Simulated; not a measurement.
# Lu2O6B, a composed functional: a self-consistent calculation at fixed positions

Program: an electronic-structure code (development build), plane waves with its own PAW datasets. The cell is a crystal's, with a point defect. It was generated, and needn't be a real material.

## Input

Lengths are in Å, energies in eV and positions fractional. Keys for the starting density, mixing and convergence are left out.

```yaml
crystal:
  lattice:
    - [2.512646, 4.347582, -0.007891]
    - [-2.549267, 4.368725, -0.002157]
    - [-2.543364, 1.456908, 5.548136]
  atoms:
    - { symbol: Lu, position: [0.000208, 0.999065, 0.001135] }
    - { symbol: Lu, position: [0.513989, 0.988725, 0.500858] }
    - { symbol: O, position: [0.965027, 0.799836, 0.732953] }
    - { symbol: O, position: [0.280514, 0.226625, 0.736406] }
    - { symbol: O, position: [0.514798, 0.512099, 0.743664] }
    - { symbol: O, position: [0.041368, 0.227844, 0.253439] }
    - { symbol: O, position: [0.75475, 0.773281, 0.25765] }
    - { symbol: O, position: [0.462914, 0.495463, 0.263069] }
    - { symbol: B, position: [0.247828, 0.496976, 0.756197] }
kpoints:
  mp_grid: { grid: [4, 5, 3], shift: [0.0, 0.0, 0.5] }
magnetization:
  spin_polarized: false
scf:
  occupations: { method: cold, width: 0.0141 }
  lower_state_search: "off"
hamiltonian:
  pseudopotentials: { kind: paw }
  xc: { exchange: r2scan, correlation: pbesol }
total_charge: 2
basis:
  ecutwfc: 500
```

## Result

- Free energy: -33103.0634 eV per cell, -3678.1182 eV per atom (its zero depends on the PAW datasets)
- Energy extrapolated to zero smearing: -33103.0632 eV per cell
- Valence electrons: 87
- k-points at the start of the run: 31
- Spin: not polarised

Electrons near each atom are the smooth valence density's integral over a sphere (radii in Å: Lu 1.40, O 0.95, B 1.15). The spheres may overlap, only waves up to 11 Å⁻¹ are summed, and the values aren't ionic charges.

| Atom | Electrons |
|---|---|
| Lu 1 | 22.52 |
| Lu 2 | 22.73 |
| O 3 | 5.75 |
| O 4 | 5.79 |
| O 5 | 5.76 |
| O 6 | 5.27 |
| O 7 | 5.29 |
| O 8 | 5.29 |
| B 9 | 5.08 |

Long-wave Fourier components of the smooth valence density, as its integral over the cell times exp(-iG·r), in electrons:

| h k l | d, Å | Re | Im |
|---|---|---|---|
| 0 0 1 | 5.547 | -2.11 | 2.29 |
| 0 1 1 | 4.248 | -0.02 | -2.37 |
| 1 1 0 | 4.218 | -0.37 | 3.82 |
| 1 0 0 | 4.216 | -0.91 | -0.81 |
| 0 1 0 | 3.884 | 30.7 | 1.52 |
| 1 0 -1 | 3.868 | 31.1 | -0.15 |
| 1 1 1 | 3.857 | 29.8 | 0.04 |
| 0 1 2 | 3.022 | 40.9 | 0.17 |
| 1 1 -1 | 3.013 | 41.8 | -1.42 |
| 1 0 1 | 3.006 | 40.5 | -2.64 |
| 0 0 2 | 2.773 | 7.19 | -1.08 |
| 0 1 -1 | 2.652 | 0.54 | -0.70 |
| 1 0 -2 | 2.650 | 1.44 | 4.05 |
| 1 1 2 | 2.642 | 0.96 | -1.55 |

This state isn't known to be the ground state.
